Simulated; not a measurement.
# Tl3Pd3Gd3, PBE +U: a self-consistent calculation at fixed positions

Program: an electronic-structure code (development build), plane waves with its own PAW datasets. The cell is strained, with displaced atoms. It was generated, and needn't be a real material.

## Input

Lengths are in Å, energies in eV and positions fractional. Keys for the starting density, mixing and convergence are left out.

```yaml
crystal:
  lattice:
    - [3.902596, 6.890941, 0.012844]
    - [-4.089045, 6.998587, 0.038303]
    - [-0.01248, 0.014476, 3.786465]
  atoms:
    - { symbol: Tl, position: [0.234791, 0.758189, 0.004529] }
    - { symbol: Tl, position: [0.747341, 0.032965, 0.108094] }
    - { symbol: Tl, position: [0.04074, 0.224195, 0.093809] }
    - { symbol: Pd, position: [3.0e-05, 0.983951, 0.475144] }
    - { symbol: Pd, position: [0.304802, 0.363701, 0.962709] }
    - { symbol: Pd, position: [0.646301, 0.7109, 0.943945] }
    - { symbol: Gd, position: [0.608889, 0.416418, 0.465754] }
    - { symbol: Gd, position: [0.430105, 0.98399, 0.496592] }
    - { symbol: Gd, position: [0.002761, 0.603488, 0.45211] }
kpoints:
  mp_grid: { grid: [3, 3, 5], shift: [0.0, 0.0, 0.0] }
magnetization:
  spin_polarized: true
scf:
  occupations: { method: fermi_dirac }
hamiltonian:
  pseudopotentials: { kind: paw }
  xc: pbe
  hubbard:
    projectors: all-electron-ortho-atomic
    sites: [{ species: Gd, l: f, u: 4.5, j: 0.42 }]
basis:
  ecutwfc: 420
```

## Result

- Free energy: -83250.4687 eV per cell, -9250.0521 eV per atom (its zero depends on the PAW datasets)
- Energy extrapolated to zero smearing: -83250.3743 eV per cell
- Valence electrons: 147
- k-points at the start of the run: 23
- Spin: collinear
- Total spin moment of the cell: about 22.2 μB

Electrons near each atom are the smooth valence density's integral over a sphere (radii in Å: Tl 1.40, Pd 1.40, Gd 1.40). The spheres may overlap, only waves up to 11 Å⁻¹ are summed, and the values aren't ionic charges. The spin moments are the program's own, from other spheres that don't overlap.

| Atom | Electrons | Spin moment, μB |
|---|---|---|
| Tl 1 | 11.48 | 0.00 |
| Tl 2 | 11.60 | 0.00 |
| Tl 3 | 11.44 | 0.01 |
| Pd 4 | 17.71 | 0.02 |
| Pd 5 | 17.25 | -0.03 |
| Pd 6 | 17.32 | -0.03 |
| Gd 7 | 15.60 | 7.15 |
| Gd 8 | 15.74 | 7.02 |
| Gd 9 | 15.68 | 7.09 |

Long-wave Fourier components of the smooth valence density, as its integral over the cell times exp(-iG·r), in electrons:

| h k l | d, Å | Re | Im |
|---|---|---|---|
| 0 1 0 | 7.007 | 4.60 | 6.27 |
| 1 1 0 | 6.943 | 0.06 | 2.66 |
| 1 0 0 | 6.846 | 2.02 | -2.26 |
| 1 2 0 | 4.052 | 15.9 | -13.9 |
| 1 -1 0 | 3.995 | 14.8 | 1.12 |
| 2 1 0 | 3.959 | 19.9 | 15.8 |
| 0 0 1 | 3.786 | -1.12 | -11.2 |
| 0 2 0 | 3.503 | 11.5 | 5.63 |
| 2 2 0 | 3.471 | 14.9 | 4.66 |
| 2 0 0 | 3.423 | 11.9 | -12.7 |
| 0 1 1 | 3.344 | -15.3 | -6.96 |
| 1 1 1 | 3.334 | -7.24 | -5.51 |
| 0 1 -1 | 3.318 | -3.24 | 4.81 |
| 1 0 -1 | 3.316 | -13.2 | 3.53 |

This state isn't known to be the ground state.
